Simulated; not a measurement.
# As2Cd2Ca, PBE: a self-consistent calculation at fixed positions

Program: an electronic-structure code (development build), plane waves with its own PAW datasets. The cell is a slab in vacuum. It was generated, and needn't be a real material.

## Input

Lengths are in Å, energies in eV and positions fractional. Keys for the starting density, mixing and convergence are left out.

```yaml
crystal:
  lattice:
    - [7.552722, 0.0, 0.0]
    - [3.756022, -7.410921, 0.0]
    - [0.0, 0.0, 14.465229]
  atoms:
    - { symbol: As, position: [0.630801, 0.279938, 0.104721] }
    - { symbol: As, position: [0.746251, 0.768335, 0.005907] }
    - { symbol: Cd, position: [0.41823, 0.652814, 0.025764] }
    - { symbol: Cd, position: [0.863163, 0.424417, 0.087422] }
    - { symbol: Ca, position: [0.393387, 0.066416, 0.122185] }
kpoints:
  mp_grid: { grid: [3, 3, 1], shift: [0.0, 0.0, 0.0] }
magnetization:
  spin_polarized: false
scf:
  occupations: { method: fermi_dirac }
  lower_state_search: "off"
hamiltonian:
  pseudopotentials: { kind: paw }
  xc: pbe
basis:
  ecutwfc: 420
```

## Result

- Free energy: -28034.9461 eV per cell, -5606.9892 eV per atom (its zero depends on the PAW datasets)
- Energy extrapolated to zero smearing: -28034.8675 eV per cell
- Valence electrons: 80
- k-points at the start of the run: 5
- Spin: not polarised

Electrons near each atom are the smooth valence density's integral over a sphere (radii in Å: As 1.40, Cd 1.40, Ca 1.40). The spheres may overlap, only waves up to 11 Å⁻¹ are summed, and the values aren't ionic charges.

| Atom | Electrons |
|---|---|
| As 1 | 13.81 |
| As 2 | 13.66 |
| Cd 3 | 18.55 |
| Cd 4 | 18.67 |
| Ca 5 | 8.27 |

Long-wave Fourier components of the smooth valence density, as its integral over the cell times exp(-iG·r), in electrons:

| h k l | d, Å | Re | Im |
|---|---|---|---|
| 0 0 1 | 14.465 | 69.3 | -29.5 |
| 0 1 0 | 7.411 | -20.4 | 3.37 |
| 0 0 2 | 7.233 | 43.6 | -45.4 |
| 1 0 0 | 6.737 | -20.3 | 23.9 |
| 1 1 0 | 6.722 | 2.13 | -18.8 |
| 0 1 1 | 6.596 | -31.0 | 14.6 |
| 0 1 -1 | 6.596 | -6.97 | 1.62 |
| 1 0 1 | 6.107 | -8.79 | 27.2 |
| 1 0 -1 | 6.107 | -26.5 | 14.3 |
| 1 1 1 | 6.096 | -4.84 | -18.5 |
| 1 1 -1 | 6.096 | 9.36 | -15.3 |
| 0 1 2 | 5.176 | -31.9 | 31.3 |
| 0 1 -2 | 5.176 | 1.94 | 7.26 |
| 1 0 2 | 4.930 | 2.42 | 22.0 |

This state isn't known to be the ground state.
